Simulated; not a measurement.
# Te, a composed functional: a self-consistent calculation at fixed positions

Program: an electronic-structure code (development build), plane waves with its own PAW datasets. The system is an isolated atom, molecule or cluster in a periodic box.

## Input

Lengths are in Å, energies in eV and positions fractional. Keys for the starting density, mixing and convergence are left out.

```yaml
crystal:
  lattice:
    - [9.632422, 0.0, 0.0]
    - [0.0, 10.766131, 0.0]
    - [0.0, 0.0, 8.62265]
  atoms:
    - { symbol: Te, position: [0.722484, 0.974409, 0.53629] }
kpoints:
  mp_grid: { grid: [1, 1, 1], shift: [0.0, 0.0, 0.0] }
magnetization:
  spin_polarized: false
scf:
  occupations: { method: fermi_dirac }
  lower_state_search: "off"
hamiltonian:
  pseudopotentials: { kind: paw }
  xc: { exchange: r2scan, correlation: pbesol }
basis:
  ecutwfc: 500
```

## Result

- Free energy: -7001.1216 eV per cell, -7001.1216 eV per atom (its zero depends on the PAW datasets)
- Energy extrapolated to zero smearing: -7000.9307 eV per cell
- Valence electrons: 16
- k-points at the start of the run: 1
- Spin: not polarised

Electrons near each atom are the smooth valence density's integral over a sphere (radii in Å: Te 1.40). The spheres may overlap, only waves up to 11 Å⁻¹ are summed, and the values aren't ionic charges.

| Atom | Electrons |
|---|---|
| Te 1 | 13.81 |

Long-wave Fourier components of the smooth valence density, as its integral over the cell times exp(-iG·r), in electrons:

| h k l | d, Å | Re | Im |
|---|---|---|---|
| 0 1 0 | 10.766 | 15.0 | 2.43 |
| 1 0 0 | 9.632 | -2.58 | 14.8 |
| 0 0 1 | 8.623 | -14.4 | 3.34 |
| 1 1 0 | 7.179 | -4.68 | 13.5 |
| 1 -1 0 | 7.179 | -0.17 | 14.3 |
| 0 1 1 | 6.730 | -14.0 | 0.94 |
| 0 1 -1 | 6.730 | -13.0 | -5.33 |
| 1 0 1 | 6.425 | -0.77 | -13.9 |
| 1 0 -1 | 6.425 | 5.43 | -12.8 |
| 1 1 1 | 5.517 | 1.40 | -13.2 |
| 1 1 -1 | 5.517 | 7.07 | -11.2 |
| 1 -1 1 | 5.517 | -2.84 | -13.0 |
| 1 -1 -1 | 5.517 | 3.16 | -12.9 |
| 0 2 0 | 5.383 | 12.5 | 4.16 |

This state isn't known to be the ground state.
